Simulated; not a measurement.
# Sr4Mo2Fe2O12, PBE: a self-consistent calculation at fixed positions

Program: an electronic-structure code (development build), plane waves with its own PAW datasets. The cell matches entry 1526639 of the Crystallography Open Database, at 0.966 times its volume per atom.

## Input

Lengths are in Å, energies in eV and positions fractional. Keys for the starting density, mixing and convergence are left out.

```yaml
crystal:
  lattice:
    - [0.0, 0.0, 7.81589188]
    - [-5.50819882, 5.50819882, 0.0]
    - [2.75409941, 2.75409941, -3.90794594]
  atoms:
    - { symbol: Sr, position: [0.0, 0.75, 0.5] }
    - { symbol: Sr, position: [0.5, 0.25, 0.5] }
    - { symbol: Sr, position: [0.0, 0.25, 0.5] }
    - { symbol: Sr, position: [0.5, 0.75, 0.5] }
    - { symbol: Mo, position: [0.0, 0.5, 0.0], spin: 2.0 }
    - { symbol: Mo, position: [0.5, 0.0, 0.0], spin: 2.0 }
    - { symbol: Fe, position: [0.0, 0.0, 0.0], spin: 4.0 }
    - { symbol: Fe, position: [0.5, 0.5, 0.0], spin: -4.0 }
    - { symbol: O, position: [0.235, 0.0, 0.0] }
    - { symbol: O, position: [0.735, 0.5, 0.0] }
    - { symbol: O, position: [0.265, 0.5, 0.0] }
    - { symbol: O, position: [0.765, 0.0, 0.0] }
    - { symbol: O, position: [0.248, 0.0, 0.496] }
    - { symbol: O, position: [0.748, 0.5, 0.496] }
    - { symbol: O, position: [0.0, 0.248, 0.0] }
    - { symbol: O, position: [0.5, 0.748, 0.0] }
    - { symbol: O, position: [0.252, 0.5, 0.504] }
    - { symbol: O, position: [0.752, 0.0, 0.504] }
    - { symbol: O, position: [0.0, 0.752, 0.0] }
    - { symbol: O, position: [0.5, 0.252, 0.0] }
kpoints:
  mp_grid: { grid: [3, 3, 5], shift: [0.5, 0.0, 0.0] }
magnetization:
  spin_polarized: true
scf:
  occupations: { method: fermi_dirac }
hamiltonian:
  pseudopotentials: { kind: paw }
  xc: pbe
total_charge: 2
basis:
  ecutwfc: 420
```

## Result

- Free energy: -39898.6178 eV per cell, -1994.9309 eV per atom (its zero depends on the PAW datasets)
- Energy extrapolated to zero smearing: -39898.5074 eV per cell
- Valence electrons: 170
- k-points at the start of the run: 16
- Spin: collinear
- Total spin moment of the cell: about 3.7 μB

Electrons near each atom are the smooth valence density's integral over a sphere (radii in Å: Sr 1.40, Mo 1.40, Fe 1.40, O 0.95). The spheres may overlap, only waves up to 11 Å⁻¹ are summed, and the values aren't ionic charges. The spin moments are the program's own, from other spheres that don't overlap.

| Atom | Electrons | Spin moment, μB |
|---|---|---|
| Sr 1 | 8.01 | 0.00 |
| Sr 2 | 8.01 | 0.00 |
| Sr 3 | 8.01 | 0.00 |
| Sr 4 | 8.01 | 0.00 |
| Mo 5 | 13.10 | -0.15 |
| Mo 6 | 13.11 | -0.13 |
| Fe 7 | 16.89 | 2.28 |
| Fe 8 | 16.95 | 1.10 |
| O 9 | 5.68 | 0.07 |
| O 10 | 5.67 | 0.05 |
| O 11 | 5.67 | 0.05 |
| O 12 | 5.68 | 0.07 |
| O 13 | 5.68 | 0.04 |
| O 14 | 5.68 | 0.01 |
| O 15 | 5.68 | 0.03 |
| O 16 | 5.68 | 0.01 |
| O 17 | 5.68 | 0.01 |
| O 18 | 5.68 | 0.04 |
| O 19 | 5.68 | 0.03 |
| O 20 | 5.68 | 0.01 |

Long-wave Fourier components of the smooth valence density, as its integral over the cell times exp(-iG·r), in electrons:

| h k l | d, Å | Re | Im |
|---|---|---|---|
| 1 0 0 | 5.517 | -0.02 | 0.00 |
| 1 0 -1 | 5.517 | -0.02 | 0.00 |
| 1 1 0 | 4.502 | 8.83 | 0.00 |
| 1 1 -1 | 4.502 | 8.83 | 0.00 |
| 1 -1 0 | 4.502 | 8.83 | 0.00 |
| 1 -1 -1 | 4.502 | 8.83 | 0.00 |
| 2 0 -1 | 3.908 | 40.5 | 0.00 |
| 0 0 1 | 3.895 | 40.1 | 0.00 |
| 0 2 0 | 3.895 | 40.1 | 0.00 |
| 0 1 1 | 3.484 | -0.04 | 0.00 |
| 0 1 -1 | 3.484 | -0.04 | 0.00 |
| 1 2 0 | 3.182 | -0.04 | 0.00 |
| 1 2 -1 | 3.182 | -0.04 | 0.00 |
| 1 -2 0 | 3.182 | -0.04 | 0.00 |

This state isn't known to be the ground state.
